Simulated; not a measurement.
# O12Sr4Cu2Te2, PBE: a self-consistent calculation at fixed positions

Program: an electronic-structure code (development build), plane waves with its own PAW datasets. The cell is a slab in vacuum. It was generated, and needn't be a real material.

## Input

Lengths are in Å, energies in eV and positions fractional. Keys for the starting density, mixing and convergence are left out.

```yaml
crystal:
  lattice:
    - [5.534026, 0.0, 0.0]
    - [2.64308, -5.038826, 0.0]
    - [0.0, 0.0, 25.18275281]
  atoms:
    - { symbol: O, position: [0.986888, 0.092841, 0.42980096] }
    - { symbol: O, position: [0.629072, 0.750028, 0.61427165] }
    - { symbol: O, position: [0.05667, 0.551642, 0.44083877] }
    - { symbol: O, position: [0.636855, 0.232407, 0.62376874] }
    - { symbol: O, position: [0.757981, 0.618748, 0.351404] }
    - { symbol: O, position: [0.35249, 0.289691, 0.53987816] }
    - { symbol: O, position: [0.658832, 0.193784, 0.33804067] }
    - { symbol: O, position: [0.344696, 0.823573, 0.52165995] }
    - { symbol: O, position: [0.479549, 0.053365, 0.44092062] }
    - { symbol: O, position: [0.101416, 0.692384, 0.61910726] }
    - { symbol: O, position: [0.264812, 0.695307, 0.35093858] }
    - { symbol: O, position: [0.87563, 0.315637, 0.51680027] }
    - { symbol: Sr, position: [0.207638, 0.201173, 0.35011766] }
    - { symbol: Sr, position: [0.818816, 0.855191, 0.52700352] }
    - { symbol: Sr, position: [0.491406, 0.547965, 0.4325566] }
    - { symbol: Sr, position: [0.152399, 0.15882, 0.62075471] }
    - { symbol: Cu, position: [0.871697, 0.862908, 0.38336832] }
    - { symbol: Cu, position: [0.505175, 0.498218, 0.56945516] }
    - { symbol: Te, position: [0.163892, 0.196187, 0.48497317] }
    - { symbol: Te, position: [0.757993, 0.851399, 0.66195933] }
kpoints:
  mp_grid: { grid: [4, 4, 1], shift: [0.5, 0.5, 0.0] }
magnetization:
  spin_polarized: false
scf:
  occupations: { method: fermi_dirac }
hamiltonian:
  pseudopotentials: { kind: paw }
  xc: pbe
basis:
  ecutwfc: 420
efield:
  axis: 3
  dipole_correction: true
```

## Result

- Free energy: -48190.3170 eV per cell, -2409.5158 eV per atom (its zero depends on the PAW datasets)
- Energy extrapolated to zero smearing: -48190.1714 eV per cell
- Valence electrons: 182
- k-points at the start of the run: 8
- Spin: not polarised

Electrons near each atom are the smooth valence density's integral over a sphere (radii in Å: O 0.95, Sr 1.40, Cu 1.40, Te 1.40). The spheres may overlap, only waves up to 11 Å⁻¹ are summed, and the values aren't ionic charges.

| Atom | Electrons |
|---|---|
| O 1 | 5.73 |
| O 2 | 5.99 |
| O 3 | 5.64 |
| O 4 | 5.59 |
| O 5 | 5.40 |
| O 6 | 5.76 |
| O 7 | 5.37 |
| O 8 | 5.67 |
| O 9 | 5.71 |
| O 10 | 5.60 |
| O 11 | 5.41 |
| O 12 | 6.01 |
| Sr 13 | 8.01 |
| Sr 14 | 8.03 |
| Sr 15 | 8.13 |
| Sr 16 | 8.01 |
| Cu 17 | 18.63 |
| Cu 18 | 18.91 |
| Te 19 | 15.85 |
| Te 20 | 15.19 |

Long-wave Fourier components of the smooth valence density, as its integral over the cell times exp(-iG·r), in electrons:

| h k l | d, Å | Re | Im |
|---|---|---|---|
| 0 0 1 | 25.183 | -145 | -2.84 |
| 0 0 2 | 12.591 | 59.3 | 2.76 |
| 0 0 3 | 8.394 | 16.3 | 1.23 |
| 0 0 4 | 6.296 | -41.6 | -6.94 |
| 0 1 0 | 5.039 | 7.30 | 6.50 |
| 0 0 5 | 5.037 | 20.8 | 10.1 |
| 0 1 1 | 4.941 | -5.65 | -4.71 |
| 0 1 -1 | 4.941 | 0.57 | 3.41 |
| 1 0 0 | 4.901 | -0.12 | 10.3 |
| 1 0 1 | 4.811 | -4.11 | -14.9 |
| 1 0 -1 | 4.811 | 6.46 | 10.4 |
| 1 1 0 | 4.800 | -4.56 | 13.0 |
| 1 1 1 | 4.715 | 2.66 | -6.80 |
| 1 1 -1 | 4.715 | -0.74 | -4.07 |

This state isn't known to be the ground state.
